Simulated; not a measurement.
# WPt3, a composed functional +U: a self-consistent calculation at fixed positions

Program: an electronic-structure code (development build), plane waves with its own PAW datasets. The cell is a known structure type with other elements put in, then strained and with its atoms displaced. It was generated, and needn't be a real material.

## Input

Lengths are in Å, energies in eV and positions fractional. Keys for the starting density, mixing and convergence are left out.

```yaml
crystal:
  lattice:
    - [-0.030087, 4.025423, -0.015085]
    - [3.938358, -0.030087, -0.021342]
    - [1.975759, 2.012952, -3.956423]
  atoms:
    - { symbol: W, position: [0.999934, 0.998543, 0.993747] }
    - { symbol: Pt, position: [0.510856, 0.498562, 0.006401] }
    - { symbol: Pt, position: [0.759827, 0.251348, 0.495722] }
    - { symbol: Pt, position: [0.237734, 0.760335, 0.484282] }
kpoints:
  mp_grid: { grid: [5, 5, 5], shift: [0.0, 0.5, 0.5] }
magnetization:
  spin_polarized: false
scf:
  occupations: { method: fermi_dirac, width: 0.0215 }
  lower_state_search: "off"
hamiltonian:
  pseudopotentials: { kind: paw }
  xc: { exchange: r2scan, correlation: pbesol }
  hubbard:
    projectors: all-electron-ortho-atomic
    sites: [{ species: W, l: d, u_eff: 2.41 }]
basis:
  ecutwfc: 500
```

## Result

- Free energy: -48058.5934 eV per cell, -12014.6484 eV per atom (its zero depends on the PAW datasets)
- Energy extrapolated to zero smearing: -48058.5916 eV per cell
- Valence electrons: 68
- k-points at the start of the run: 63
- Spin: not polarised

Electrons near each atom are the smooth valence density's integral over a sphere (radii in Å: W 1.40, Pt 1.40). The spheres may overlap, only waves up to 11 Å⁻¹ are summed, and the values aren't ionic charges.

| Atom | Electrons |
|---|---|
| W 1 | 12.28 |
| Pt 2 | 17.22 |
| Pt 3 | 17.19 |
| Pt 4 | 17.20 |

Eigenvalues of the Hubbard occupation matrices (for one spin):

- W 1 5d: 0.37 0.45 0.49 0.51 0.60

Long-wave Fourier components of the smooth valence density, as its integral over the cell times exp(-iG·r), in electrons:

| h k l | d, Å | Re | Im |
|---|---|---|---|
| 0 0 1 | 3.938 | -3.83 | -1.83 |
| 1 0 1 | 3.595 | -6.46 | 1.53 |
| 1 0 0 | 3.573 | -2.12 | 0.88 |
| 0 1 1 | 3.538 | -3.67 | 0.81 |
| 0 1 0 | 3.507 | -3.16 | -0.05 |
| 1 -1 0 | 2.836 | -3.45 | -1.77 |
| 1 1 1 | 2.794 | -3.51 | -1.37 |
| 1 -1 -1 | 2.304 | 29.0 | -0.83 |
| 1 -1 1 | 2.299 | 28.6 | 0.91 |
| 1 1 2 | 2.293 | 28.5 | 0.85 |
| 1 1 0 | 2.264 | 28.2 | -0.87 |
| 1 0 2 | 2.207 | -0.69 | 1.78 |
| 0 1 2 | 2.196 | -3.46 | 0.89 |
| 1 0 -1 | 2.191 | -3.33 | 0.08 |

This state isn't known to be the ground state.
